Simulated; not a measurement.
# Mg8As7Li8, a composed functional: a self-consistent calculation at fixed positions

Program: an electronic-structure code (development build), plane waves with its own PAW datasets. The cell is a crystal's, with a point defect. It was generated, and needn't be a real material.

## Input

Lengths are in Å, energies in eV and positions fractional. Keys for the starting density, mixing and convergence are left out.

```yaml
crystal:
  lattice:
    - [4.193629, 4.222884, -6.125973]
    - [-0.007156, 8.816658, 0.250946]
    - [4.388767, 0.178289, 6.383606]
  atoms:
    - { symbol: Mg, position: [0.98766, 0.011643, 0.983983] }
    - { symbol: Mg, position: [0.026252, 0.49618, 0.00213] }
    - { symbol: Mg, position: [0.505227, 0.235574, 0.503463] }
    - { symbol: Mg, position: [0.498446, 0.779313, 0.500021] }
    - { symbol: Mg, position: [0.217209, 0.131577, 0.243328] }
    - { symbol: Mg, position: [0.263132, 0.614747, 0.256866] }
    - { symbol: Mg, position: [0.755192, 0.345709, 0.765126] }
    - { symbol: Mg, position: [0.755201, 0.863511, 0.762976] }
    - { symbol: As, position: [0.121579, 0.16639, 0.88202] }
    - { symbol: As, position: [0.139159, 0.67291, 0.874998] }
    - { symbol: As, position: [0.610309, 0.440857, 0.377224] }
    - { symbol: As, position: [0.662684, 0.904303, 0.436459] }
    - { symbol: As, position: [0.117751, 0.430508, 0.379916] }
    - { symbol: As, position: [0.631766, 0.187662, 0.885393] }
    - { symbol: As, position: [0.624185, 0.669076, 0.874107] }
    - { symbol: Li, position: [0.236496, 0.383529, 0.745707] }
    - { symbol: Li, position: [0.259352, 0.858241, 0.785783] }
    - { symbol: Li, position: [0.776121, 0.109967, 0.266244] }
    - { symbol: Li, position: [0.756108, 0.629797, 0.264924] }
    - { symbol: Li, position: [0.025428, 0.248186, 0.492037] }
    - { symbol: Li, position: [0.991329, 0.730804, 0.509333] }
    - { symbol: Li, position: [0.502885, 0.988366, 0.984602] }
    - { symbol: Li, position: [0.505274, 0.49337, 0.014683] }
kpoints:
  mp_grid: { grid: [3, 3, 3], shift: [0.5, 0.0, 0.0] }
magnetization:
  spin_polarized: false
scf:
  occupations: { method: fermi_dirac, width: 0.0346 }
  lower_state_search: "off"
hamiltonian:
  pseudopotentials: { kind: paw }
  xc: { exchange: r2scan, correlation: pbe }
basis:
  ecutwfc: 500
```

## Result

- Free energy: -51116.2667 eV per cell, -2222.4464 eV per atom (its zero depends on the PAW datasets)
- Energy extrapolated to zero smearing: -51116.2551 eV per cell
- Valence electrons: 209
- k-points at the start of the run: 14
- Spin: not polarised

Electrons near each atom are the smooth valence density's integral over a sphere (radii in Å: Mg 1.40, As 1.40, Li 1.40). The spheres may overlap, only waves up to 11 Å⁻¹ are summed, and the values aren't ionic charges.

| Atom | Electrons |
|---|---|
| Mg 1 | 9.10 |
| Mg 2 | 8.95 |
| Mg 3 | 8.93 |
| Mg 4 | 9.03 |
| Mg 5 | 8.89 |
| Mg 6 | 8.98 |
| Mg 7 | 9.08 |
| Mg 8 | 9.11 |
| As 9 | 14.31 |
| As 10 | 14.29 |
| As 11 | 14.24 |
| As 12 | 14.40 |
| As 13 | 14.27 |
| As 14 | 14.31 |
| As 15 | 14.21 |
| Li 16 | 2.64 |
| Li 17 | 2.71 |
| Li 18 | 2.45 |
| Li 19 | 2.64 |
| Li 20 | 2.70 |
| Li 21 | 2.77 |
| Li 22 | 2.55 |
| Li 23 | 2.75 |

Long-wave Fourier components of the smooth valence density, as its integral over the cell times exp(-iG·r), in electrons:

| h k l | d, Å | Re | Im |
|---|---|---|---|
| 0 1 0 | 7.571 | -13.0 | -5.19 |
| 1 1 0 | 7.341 | -9.52 | 4.99 |
| 0 0 1 | 7.200 | 8.91 | 14.6 |
| 1 0 0 | 6.997 | -5.88 | 10.6 |
| 1 0 -1 | 6.308 | 53.0 | -12.9 |
| 0 1 1 | 5.924 | 0.95 | 12.6 |
| 1 1 -1 | 5.633 | 16.7 | -12.6 |
| 1 1 1 | 4.757 | 17.4 | 1.36 |
| 0 1 -1 | 4.715 | 10.6 | -14.6 |
| 1 2 0 | 4.403 | -12.2 | -12.4 |
| 1 -1 -1 | 4.317 | -5.86 | -5.90 |
| 1 0 1 | 4.292 | 9.80 | -6.92 |
| 1 -1 0 | 4.182 | 1.30 | 19.1 |
| 2 1 -1 | 4.121 | 0.31 | -12.9 |

This state isn't known to be the ground state.
